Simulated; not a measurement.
# Lu2Si2Al, a composed functional: a self-consistent calculation at fixed positions

Program: an electronic-structure code (development build), plane waves with its own PAW datasets. The cell is strained, with displaced atoms. It was generated, and needn't be a real material.

## Input

Lengths are in Å, energies in eV and positions fractional. Keys for the starting density, mixing and convergence are left out.

```yaml
crystal:
  lattice:
    - [-0.074608, 0.161093, 4.067881]
    - [4.155506, -2.723411, 1.841487]
    - [4.269821, 2.782431, -1.998424]
  atoms:
    - { symbol: Lu, position: [0.494418, 0.689479, 0.721742] }
    - { symbol: Lu, position: [0.537944, 0.261355, 0.263773] }
    - { symbol: Si, position: [0.746162, 0.732305, 0.262544] }
    - { symbol: Si, position: [0.166834, 0.259455, 0.68933] }
    - { symbol: Al, position: [0.02097, 0.996686, 0.03911] }
kpoints:
  mp_grid: { grid: [3, 2, 2], shift: [0, 0, 0] }
magnetization:
  spin_polarized: false
scf:
  occupations: { method: fermi_dirac }
hamiltonian:
  pseudopotentials: { kind: paw }
  xc: { exchange: pbesol, correlation: pbesol, exx: { coeff: 0.119 } }
basis:
  ecutwfc: 420
```

## Result

The hybrid ran on the mesh above. Its free energy and density were then corrected to a 5×4×4 mesh, by adding the change that a PBEsol run showed between the two meshes.

- Free energy: -31029.5539 eV per cell, -6205.9108 eV per atom (its zero depends on the PAW datasets)
- Valence electrons: 61
- k-points at the start of the run: 8
- Spin: not polarised

Electrons near each atom are the smooth valence density's integral over a sphere (radii in Å: Lu 1.40, Si 1.40, Al 1.40). The spheres may overlap, only waves up to 11 Å⁻¹ are summed, and the values aren't ionic charges.

| Atom | Electrons |
|---|---|
| Lu 1 | 22.91 |
| Lu 2 | 23.03 |
| Si 3 | 3.59 |
| Si 4 | 3.45 |
| Al 5 | 2.31 |

Long-wave Fourier components of the smooth valence density, as its integral over the cell times exp(-iG·r), in electrons:

| h k l | d, Å | Re | Im |
|---|---|---|---|
| 0 0 1 | 4.729 | -5.07 | -0.85 |
| 0 1 0 | 4.659 | -8.08 | -1.47 |
| 0 1 1 | 4.210 | -31.6 | -7.09 |
| 1 0 -1 | 3.709 | -2.75 | -0.33 |
| 1 1 0 | 3.601 | 11.2 | -0.41 |
| 1 0 0 | 3.428 | -34.9 | 3.84 |
| 1 1 -1 | 3.177 | -33.7 | -0.15 |
| 0 1 -1 | 2.826 | 31.3 | 3.96 |
| 1 -1 -1 | 2.688 | 30.2 | -9.22 |
| 1 1 1 | 2.630 | 28.3 | 2.91 |
| 1 0 -2 | 2.585 | 30.8 | -5.86 |
| 0 1 2 | 2.530 | 13.7 | 3.27 |
| 0 2 1 | 2.498 | 15.9 | 5.76 |
| 1 2 0 | 2.490 | 24.6 | 5.12 |

This state isn't known to be the ground state.
